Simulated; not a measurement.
# Sc4Ge4Au4, a composed functional: a self-consistent calculation at fixed positions

Program: an electronic-structure code (development build), plane waves with its own PAW datasets. The cell is disordered. It was generated, and needn't be a real material.

## Input

Lengths are in Å, energies in eV and positions fractional. Keys for the starting density, mixing and convergence are left out.

```yaml
crystal:
  lattice:
    - [5.53474, -0.27684, 0.375361]
    - [-0.967791, 5.832555, 2.066277]
    - [0.157304, 0.211098, 7.075069]
  atoms:
    - { symbol: Sc, position: [0.696556, 0.20518, 0.36617] }
    - { symbol: Sc, position: [0.849742, 0.711652, 0.477758] }
    - { symbol: Sc, position: [0.109872, 0.253175, 0.041235] }
    - { symbol: Sc, position: [0.658355, 0.446494, 0.926156] }
    - { symbol: Ge, position: [0.009028, 0.84935, 0.777844] }
    - { symbol: Ge, position: [0.383235, 0.516782, 0.224343] }
    - { symbol: Ge, position: [0.408169, 0.030291, 0.894007] }
    - { symbol: Ge, position: [0.480808, 0.806977, 0.689143] }
    - { symbol: Au, position: [0.898906, 0.236637, 0.702044] }
    - { symbol: Au, position: [0.740291, 0.865128, 0.079046] }
    - { symbol: Au, position: [0.336375, 0.903001, 0.274033] }
    - { symbol: Au, position: [0.360148, 0.454188, 0.600711] }
kpoints:
  mp_grid: { grid: [4, 3, 3], shift: [0.5, 0.5, 0.0] }
magnetization:
  spin_polarized: false
scf:
  occupations: { method: fermi_dirac }
  lower_state_search: "off"
hamiltonian:
  pseudopotentials: { kind: paw }
  xc: { exchange: pbe, correlation: pbe }
basis:
  ecutwfc: 420
```

## Result

- Free energy: -78321.5047 eV per cell, -6526.7921 eV per atom (its zero depends on the PAW datasets)
- Energy extrapolated to zero smearing: -78321.3804 eV per cell
- Valence electrons: 176
- k-points at the start of the run: 18
- Spin: not polarised

Electrons near each atom are the smooth valence density's integral over a sphere (radii in Å: Sc 1.40, Ge 1.40, Au 1.40). The spheres may overlap, only waves up to 11 Å⁻¹ are summed, and the values aren't ionic charges.

| Atom | Electrons |
|---|---|
| Sc 1 | 9.61 |
| Sc 2 | 9.65 |
| Sc 3 | 9.71 |
| Sc 4 | 9.81 |
| Ge 5 | 13.13 |
| Ge 6 | 13.15 |
| Ge 7 | 13.27 |
| Ge 8 | 13.21 |
| Au 9 | 18.13 |
| Au 10 | 18.20 |
| Au 11 | 18.09 |
| Au 12 | 18.08 |

Long-wave Fourier components of the smooth valence density, as the integral over the cell of the density times exp(-iG·r), in electrons:

| h k l | d, Å | Re | Im |
|---|---|---|---|
| 0 0 1 | 6.531 | 5.10 | 14.4 |
| 0 1 0 | 5.708 | 12.9 | 9.24 |
| 0 1 1 | 5.431 | 28.5 | -1.65 |
| 1 0 0 | 5.391 | -21.6 | -0.07 |
| 1 0 1 | 4.540 | -5.94 | 20.5 |
| 1 -1 0 | 4.450 | 6.14 | 18.4 |
| 1 -1 -1 | 3.983 | 8.32 | -6.57 |
| 1 0 -1 | 3.858 | 7.41 | -8.89 |
| 1 1 1 | 3.687 | -10.1 | -3.63 |
| 0 1 -1 | 3.667 | 9.38 | -0.63 |
| 1 1 0 | 3.542 | 7.52 | -5.62 |
| 0 1 2 | 3.451 | -7.79 | 7.40 |
| 1 -1 1 | 3.433 | 6.90 | -3.92 |
| 0 0 2 | 3.266 | -20.1 | -12.4 |

This state isn't known to be the ground state.
